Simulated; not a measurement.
# F6K2Rh, RPBE: a self-consistent calculation at fixed positions

Program: an electronic-structure code (development build), plane waves with its own PAW datasets. The cell is a known structure type with other elements put in, then strained and with its atoms displaced. It was generated, and needn't be a real material.

## Input

Lengths are in Å, energies in eV and positions fractional. Keys for the starting density, mixing and convergence are left out.

```yaml
crystal:
  lattice:
    - [5.734949, 0.077454, -0.157266]
    - [-2.800397, 4.969196, -0.019807]
    - [-0.126344, -0.091319, 4.718964]
  atoms:
    - { symbol: F, position: [0.137739, 0.849069, 0.234653] }
    - { symbol: F, position: [0.177809, 0.320836, 0.253103] }
    - { symbol: F, position: [0.668708, 0.845153, 0.189962] }
    - { symbol: F, position: [0.845645, 0.185829, 0.79529] }
    - { symbol: F, position: [0.345669, 0.178052, 0.780836] }
    - { symbol: F, position: [0.835693, 0.677479, 0.733878] }
    - { symbol: K, position: [0.363676, 0.677153, 0.721212] }
    - { symbol: K, position: [0.691915, 0.347695, 0.297794] }
    - { symbol: Rh, position: [0.030461, 0.985138, 0.010384] }
kpoints:
  mp_grid: { grid: [4, 4, 4], shift: [0.5, 0.5, 0.5] }
magnetization:
  spin_polarized: false
scf:
  occupations: { method: fermi_dirac }
  lower_state_search: "off"
hamiltonian:
  pseudopotentials: { kind: paw }
  xc: rpbe
basis:
  ecutwfc: 420
```

## Result

- Free energy: -14357.6088 eV per cell, -1595.2899 eV per atom (its zero depends on the PAW datasets)
- Energy extrapolated to zero smearing: -14357.4994 eV per cell
- Valence electrons: 77
- k-points at the start of the run: 32
- Spin: not polarised

Electrons near each atom are the smooth valence density's integral over a sphere (radii in Å: F 0.96, K 1.40, Rh 1.40). The spheres may overlap, only waves up to 11 Å⁻¹ are summed, and the values aren't ionic charges.

| Atom | Electrons |
|---|---|
| F 1 | 7.03 |
| F 2 | 6.68 |
| F 3 | 6.67 |
| F 4 | 6.67 |
| F 5 | 6.67 |
| F 6 | 6.68 |
| K 7 | 7.83 |
| K 8 | 7.83 |
| Rh 9 | 17.52 |

Long-wave Fourier components of the smooth valence density, as its integral over the cell times exp(-iG·r), in electrons:

| h k l | d, Å | Re | Im |
|---|---|---|---|
| 1 0 0 | 5.026 | 13.7 | -0.75 |
| 0 1 0 | 5.004 | 13.8 | 0.48 |
| 1 -1 0 | 4.917 | 15.3 | -4.03 |
| 0 0 1 | 4.711 | 15.5 | -0.46 |
| 1 0 -1 | 3.556 | 12.6 | 1.66 |
| 0 1 -1 | 3.497 | 16.3 | 2.63 |
| 1 -1 -1 | 3.449 | 13.3 | 1.04 |
| 0 1 1 | 3.367 | 15.3 | -1.01 |
| 1 -1 1 | 3.357 | 11.5 | -2.16 |
| 1 0 1 | 3.329 | 10.7 | -4.51 |
| 1 1 0 | 2.915 | 8.80 | -2.42 |
| 2 -1 0 | 2.864 | 7.99 | -10.2 |
| 1 -2 0 | 2.851 | 8.83 | -5.12 |
| 1 1 -1 | 2.549 | 6.10 | 0.55 |

This state isn't known to be the ground state.
